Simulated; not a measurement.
# Lu2Ga2Au2, r2SCAN: a self-consistent calculation at fixed positions

Program: an electronic-structure code (development build), plane waves with its own PAW datasets. The cell is a known structure type with other elements put in, then strained and with its atoms displaced. It was generated, and needn't be a real material.

## Input

Lengths are in Å, energies in eV and positions fractional. Keys for the starting density, mixing and convergence are left out.

```yaml
crystal:
  lattice:
    - [2.072597, 3.605916, -0.026537]
    - [-2.408503, 3.799851, -0.049643]
    - [0.038724, -0.07371, 7.425691]
  atoms:
    - { symbol: Lu, position: [0.990478, 0.994396, 0.994721] }
    - { symbol: Lu, position: [0.986272, 0.000632, 0.501104] }
    - { symbol: Ga, position: [0.341229, 0.325098, 0.294933] }
    - { symbol: Ga, position: [0.342746, 0.319499, 0.708476] }
    - { symbol: Au, position: [0.653101, 0.66528, 0.214678] }
    - { symbol: Au, position: [0.667892, 0.655913, 0.772331] }
kpoints:
  mp_grid: { grid: [5, 5, 3], shift: [0.5, 0.0, 0.5] }
magnetization:
  spin_polarized: false
scf:
  occupations: { method: fermi_dirac }
  lower_state_search: "off"
hamiltonian:
  pseudopotentials: { kind: paw }
  xc: r2scan
basis:
  ecutwfc: 500
```

## Result

- Free energy: -63399.6088 eV per cell, -10566.6015 eV per atom (its zero depends on the PAW datasets)
- Energy extrapolated to zero smearing: -63399.5627 eV per cell
- Valence electrons: 114
- k-points at the start of the run: 38
- Spin: not polarised

Electrons near each atom are the smooth valence density's integral over a sphere (radii in Å: Lu 1.40, Ga 1.40, Au 1.40). The spheres may overlap, only waves up to 11 Å⁻¹ are summed, and the values aren't ionic charges.

| Atom | Electrons |
|---|---|
| Lu 1 | 22.75 |
| Lu 2 | 22.80 |
| Ga 3 | 12.23 |
| Ga 4 | 12.29 |
| Au 5 | 18.04 |
| Au 6 | 18.07 |

Long-wave Fourier components of the smooth valence density, as its integral over the cell times exp(-iG·r), in electrons:

| h k l | d, Å | Re | Im |
|---|---|---|---|
| 0 0 1 | 7.424 | -0.25 | 1.25 |
| 0 1 0 | 3.981 | 15.0 | 6.15 |
| 0 0 2 | 3.712 | -4.78 | -0.73 |
| 1 1 0 | 3.692 | 15.8 | -4.04 |
| 1 0 0 | 3.681 | 12.3 | 9.06 |
| 0 1 -1 | 3.536 | -0.66 | 9.38 |
| 0 1 1 | 3.482 | 0.21 | 9.85 |
| 1 1 -1 | 3.332 | 0.68 | -8.41 |
| 1 0 -1 | 3.301 | 1.23 | 6.18 |
| 1 0 1 | 3.295 | -0.43 | 9.18 |
| 1 1 1 | 3.280 | 0.67 | -8.28 |
| 0 1 -2 | 2.740 | 47.8 | -4.35 |
| 0 1 2 | 2.690 | 50.5 | -1.70 |
| 1 1 -2 | 2.644 | 49.1 | 6.37 |

This state isn't known to be the ground state.
